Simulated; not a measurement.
# O2Zn2Se, a composed functional: a self-consistent calculation at fixed positions

Program: an electronic-structure code (development build), plane waves with its own PAW datasets. The cell is a known structure type with other elements put in, then strained and with its atoms displaced. It was generated, and needn't be a real material.

## Input

Lengths are in Å, energies in eV and positions fractional. Keys for the starting density, mixing and convergence are left out.

```yaml
crystal:
  lattice:
    - [3.497314, 0.043861, 0.032717]
    - [-1.710672, 3.073109, -0.019727]
    - [0.058178, -0.006916, 6.303062]
  atoms:
    - { symbol: O, position: [0.320584, 0.641344, 0.631214] }
    - { symbol: O, position: [0.674586, 0.391623, 0.356914] }
    - { symbol: Zn, position: [0.355812, 0.667274, 0.294723] }
    - { symbol: Zn, position: [0.668247, 0.324029, 0.726687] }
    - { symbol: Se, position: [0.987769, 0.005018, 0.998982] }
kpoints:
  mp_grid: { grid: [6, 6, 3], shift: [0.5, 0.0, 0.5] }
magnetization:
  spin_polarized: false
scf:
  occupations: { method: gaussian, width: 0.0755 }
  lower_state_search: "off"
hamiltonian:
  pseudopotentials: { kind: paw }
  xc: { exchange: { slater: 0.24, pbe: 0.76 }, correlation: pbe }
basis:
  ecutwfc: 420
```

## Result

- Free energy: -13149.1306 eV per cell, -2629.8261 eV per atom (its zero depends on the PAW datasets)
- Energy extrapolated to zero smearing: -13149.1222 eV per cell
- Valence electrons: 52
- k-points at the start of the run: 54
- Spin: not polarised

Electrons near each atom are the smooth valence density's integral over a sphere (radii in Å: O 0.95, Zn 1.40, Se 1.40). The spheres may overlap, only waves up to 11 Å⁻¹ are summed, and the values aren't ionic charges.

| Atom | Electrons |
|---|---|
| O 1 | 5.53 |
| O 2 | 5.55 |
| Zn 3 | 11.62 |
| Zn 4 | 11.32 |
| Se 5 | 14.82 |

Long-wave Fourier components of the smooth valence density, as its integral over the cell times exp(-iG·r), in electrons:

| h k l | d, Å | Re | Im |
|---|---|---|---|
| 0 0 1 | 6.302 | 2.47 | 0.13 |
| 0 0 2 | 3.151 | -5.74 | 2.15 |
| 0 1 0 | 3.094 | -3.43 | 0.08 |
| 1 0 0 | 3.077 | -2.49 | 1.51 |
| 1 -1 0 | 3.012 | 0.08 | 1.63 |
| 1 0 1 | 2.782 | 7.31 | 2.89 |
| 0 1 -1 | 2.780 | 6.39 | -2.74 |
| 0 1 1 | 2.775 | 25.0 | -0.83 |
| 1 0 -1 | 2.749 | 21.7 | 0.67 |
| 1 -1 1 | 2.736 | 20.9 | -2.09 |
| 1 -1 -1 | 2.700 | 5.60 | 2.10 |
| 1 0 2 | 2.218 | 14.5 | -2.20 |
| 0 1 -2 | 2.211 | 15.5 | 2.11 |
| 0 1 2 | 2.205 | 14.9 | -0.41 |

This state isn't known to be the ground state.
